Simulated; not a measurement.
# Nd2Rh4, PBE: a self-consistent calculation at fixed positions

Program: an electronic-structure code (development build), plane waves with its own PAW datasets. The cell matches entry 2310888 of the Crystallography Open Database, at 0.962 times its volume per atom.

## Input

Lengths are in Å, energies in eV and positions fractional. Keys for the starting density, mixing and convergence are left out.

```yaml
crystal:
  lattice:
    - [0.0, 3.73334391, 3.73334391]
    - [3.73334391, 0.0, 3.73334391]
    - [3.73334391, 3.73334391, 0.0]
  atoms:
    - { symbol: Nd, position: [0.0, 0.0, 0.0], spin: 3.0 }
    - { symbol: Nd, position: [0.25, 0.25, 0.25], spin: 3.0 }
    - { symbol: Rh, position: [0.625, 0.625, 0.625], spin: 1.0 }
    - { symbol: Rh, position: [0.125, 0.625, 0.625], spin: 1.0 }
    - { symbol: Rh, position: [0.625, 0.625, 0.125], spin: 1.0 }
    - { symbol: Rh, position: [0.625, 0.125, 0.625], spin: 1.0 }
kpoints:
  mp_grid: { grid: [4, 4, 4], shift: [0.0, 0.0, 0.0] }
magnetization:
  spin_polarized: true
scf:
  occupations: { method: methfessel_paxton, width: 0.0138 }
hamiltonian:
  pseudopotentials: { kind: paw }
  xc: pbe
basis:
  ecutwfc: 420
```

## Result

- Free energy: -40277.0572 eV per cell, -6712.8429 eV per atom (its zero depends on the PAW datasets)
- Energy extrapolated to zero smearing: -40277.0572 eV per cell
- Valence electrons: 96
- k-points at the start of the run: 36 (the crystal's symmetry wasn't imposed)
- Spin: collinear
- Total spin moment of the cell: about 5.9 μB

Electrons near each atom are the smooth valence density's integral over a sphere (radii in Å: Nd 1.40, Rh 1.40). The spheres may overlap, only waves up to 11 Å⁻¹ are summed, and the values aren't ionic charges. The spin moments are the program's own, from other spheres that don't overlap.

| Atom | Electrons | Spin moment, μB |
|---|---|---|
| Nd 1 | 11.73 | 3.11 |
| Nd 2 | 11.73 | 3.11 |
| Rh 3 | 16.47 | -0.14 |
| Rh 4 | 16.47 | -0.14 |
| Rh 5 | 16.47 | -0.14 |
| Rh 6 | 16.47 | -0.14 |

Long-wave Fourier components of the smooth valence density, as the integral over the cell of the density times exp(-iG·r), in electrons:

| h k l | d, Å | Re | Im |
|---|---|---|---|
| 0 0 1 | 4.311 | -9.66 | 9.67 |
| 0 1 0 | 4.311 | -9.66 | 9.67 |
| 1 0 0 | 4.311 | -9.67 | 9.66 |
| 1 1 1 | 4.311 | -9.67 | -9.66 |
| 0 1 -1 | 2.640 | 10.8 | 0.00 |
| 1 0 -1 | 2.640 | 10.8 | 0.00 |
| 1 1 2 | 2.640 | 10.8 | 0.00 |
| 1 -1 0 | 2.640 | 10.8 | 0.00 |
| 1 2 1 | 2.640 | 10.8 | 0.00 |
| 2 1 1 | 2.640 | 10.8 | 0.00 |
| 0 1 2 | 2.251 | 15.3 | 15.3 |
| 0 2 1 | 2.251 | 15.3 | 15.3 |
| 1 0 2 | 2.251 | 15.3 | 15.3 |
| 1 1 -1 | 2.251 | 15.3 | -15.3 |

This state isn't known to be the ground state. An open f shell has many self-consistent states, and a run often ends in a higher one.
